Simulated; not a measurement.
# Sb2Ti6, PBE: a self-consistent calculation at fixed positions

Program: an electronic-structure code (development build), plane waves with its own PAW datasets. The cell is strained, with displaced atoms. It was generated, and needn't be a real material.

## Input

Lengths are in Å, energies in eV and positions fractional. Keys for the starting density, mixing and convergence are left out.

```yaml
crystal:
  lattice:
    - [5.282713, -0.002698, 0.014502]
    - [-0.002698, 5.294177, -0.021384]
    - [0.014502, -0.021384, 5.279395]
  atoms:
    - { symbol: Sb, position: [0.980299, 0.00478, 0.984223] }
    - { symbol: Sb, position: [0.494956, 0.488716, 0.522336] }
    - { symbol: Ti, position: [0.957632, 0.485103, 0.2526] }
    - { symbol: Ti, position: [0.983337, 0.564733, 0.728082] }
    - { symbol: Ti, position: [0.260982, 0.01856, 0.452284] }
    - { symbol: Ti, position: [0.747051, 0.948213, 0.537411] }
    - { symbol: Ti, position: [0.478516, 0.726037, 0.017717] }
    - { symbol: Ti, position: [0.450929, 0.256897, 0.01] }
kpoints:
  mp_grid: { grid: [4, 4, 4], shift: [0.5, 0.5, 0.5] }
magnetization:
  spin_polarized: false
scf:
  occupations: { method: fermi_dirac }
  lower_state_search: "off"
hamiltonian:
  pseudopotentials: { kind: paw }
  xc: pbe
basis:
  ecutwfc: 420
```

## Result

- Free energy: -27968.9836 eV per cell, -3496.1229 eV per atom (its zero depends on the PAW datasets)
- Energy extrapolated to zero smearing: -27968.7854 eV per cell
- Valence electrons: 102
- k-points at the start of the run: 32
- Spin: not polarised

Electrons near each atom are the smooth valence density's integral over a sphere (radii in Å: Sb 1.40, Ti 1.40). The spheres may overlap, only waves up to 11 Å⁻¹ are summed, and the values aren't ionic charges.

| Atom | Electrons |
|---|---|
| Sb 1 | 13.33 |
| Sb 2 | 13.37 |
| Ti 3 | 10.90 |
| Ti 4 | 11.05 |
| Ti 5 | 10.92 |
| Ti 6 | 11.03 |
| Ti 7 | 10.94 |
| Ti 8 | 10.96 |

Long-wave Fourier components of the smooth valence density, as its integral over the cell times exp(-iG·r), in electrons:

| h k l | d, Å | Re | Im |
|---|---|---|---|
| 0 1 0 | 5.294 | -1.65 | 3.76 |
| 1 0 0 | 5.283 | -0.79 | 0.47 |
| 0 0 1 | 5.279 | -0.83 | 0.48 |
| 0 1 -1 | 3.753 | 8.84 | -1.74 |
| 1 0 1 | 3.744 | -0.15 | -1.14 |
| 1 -1 0 | 3.741 | 11.0 | -4.39 |
| 1 1 0 | 3.738 | 0.20 | 1.29 |
| 1 0 -1 | 3.724 | 6.97 | -3.86 |
| 0 1 1 | 3.723 | -0.38 | -2.04 |
| 1 -1 1 | 3.066 | -0.13 | 6.23 |
| 1 1 -1 | 3.053 | 14.2 | -1.88 |
| 1 1 1 | 3.048 | -4.12 | 1.67 |
| 1 -1 -1 | 3.039 | 2.30 | -0.39 |
| 0 2 0 | 2.647 | 25.7 | -1.82 |

This state isn't known to be the ground state.
